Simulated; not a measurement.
# Li4Br4, PBE with spin-orbit coupling: a self-consistent calculation at fixed positions

Program: an electronic-structure code (development build), plane waves with its own PAW datasets. The cell is strained, with displaced atoms. It was generated, and needn't be a real material.

## Input

Lengths are in Å, energies in eV and positions fractional. Keys for the starting density, mixing and convergence are left out.

```yaml
crystal:
  lattice:
    - [-2.774812, 5.317657, 2.680678]
    - [2.875319, -2.779712, 5.703629]
    - [2.688298, 2.610996, 0.009152]
  atoms:
    - { symbol: Li, position: [0.004311, 0.980883, 0.045244] }
    - { symbol: Li, position: [0.011625, 0.496049, 0.507347] }
    - { symbol: Li, position: [0.543387, 0.74347, 0.721186] }
    - { symbol: Li, position: [0.468737, 0.235842, 0.262768] }
    - { symbol: Br, position: [0.273082, 0.3968, 0.806506] }
    - { symbol: Br, position: [0.275042, 0.84799, 0.366578] }
    - { symbol: Br, position: [0.760882, 0.084391, 0.640398] }
    - { symbol: Br, position: [0.759547, 0.602405, 0.207683] }
kpoints:
  mp_grid: { grid: [3, 3, 5], shift: [0.0, 0.5, 0.0] }
magnetization:
  noncollinear: true
  spin_orbit: true
scf:
  occupations: { method: gaussian, width: 0.0269 }
hamiltonian:
  pseudopotentials: { kind: paw_fr }
  xc: pbe
basis:
  ecutwfc: 420
```

## Result

- Free energy: -11964.8232 eV per cell, -1495.6029 eV per atom (its zero depends on the PAW datasets)
- Energy extrapolated to zero smearing: -11964.8232 eV per cell
- Valence electrons: 40
- k-points at the start of the run: 23
- Spin: spinor wavefunctions, with every site's spin moment under 0.01 μB

Electrons near each atom are the smooth valence density's integral over a sphere (radii in Å: Li 1.40, Br 1.40). The spheres may overlap, only waves up to 11 Å⁻¹ are summed, and the values aren't ionic charges.

| Atom | Electrons |
|---|---|
| Li 1 | 2.55 |
| Li 2 | 2.69 |
| Li 3 | 2.77 |
| Li 4 | 2.53 |
| Br 5 | 6.16 |
| Br 6 | 6.14 |
| Br 7 | 6.14 |
| Br 8 | 6.17 |

Long-wave Fourier components of the smooth valence density, as its integral over the cell times exp(-iG·r), in electrons:

| h k l | d, Å | Re | Im |
|---|---|---|---|
| 0 1 0 | 6.858 | -0.82 | 2.13 |
| 1 0 0 | 6.243 | -0.87 | 0.06 |
| 1 -1 0 | 5.079 | 0.53 | 1.49 |
| 1 1 0 | 4.261 | -0.43 | 1.37 |
| 0 0 1 | 3.609 | -3.34 | -0.48 |
| 1 0 1 | 3.567 | 1.11 | -0.72 |
| 0 2 0 | 3.429 | 2.53 | 0.34 |
| 0 1 1 | 3.284 | 2.48 | -0.85 |
| 1 -2 0 | 3.255 | -4.86 | 2.82 |
| 1 -1 1 | 3.211 | -4.19 | -0.15 |
| 2 0 0 | 3.122 | -5.15 | 2.06 |
| 1 1 1 | 3.121 | -4.76 | 0.12 |
| 0 1 -1 | 3.110 | -3.82 | -0.77 |
| 2 -1 0 | 3.049 | -0.91 | 1.01 |

This state isn't known to be the ground state.
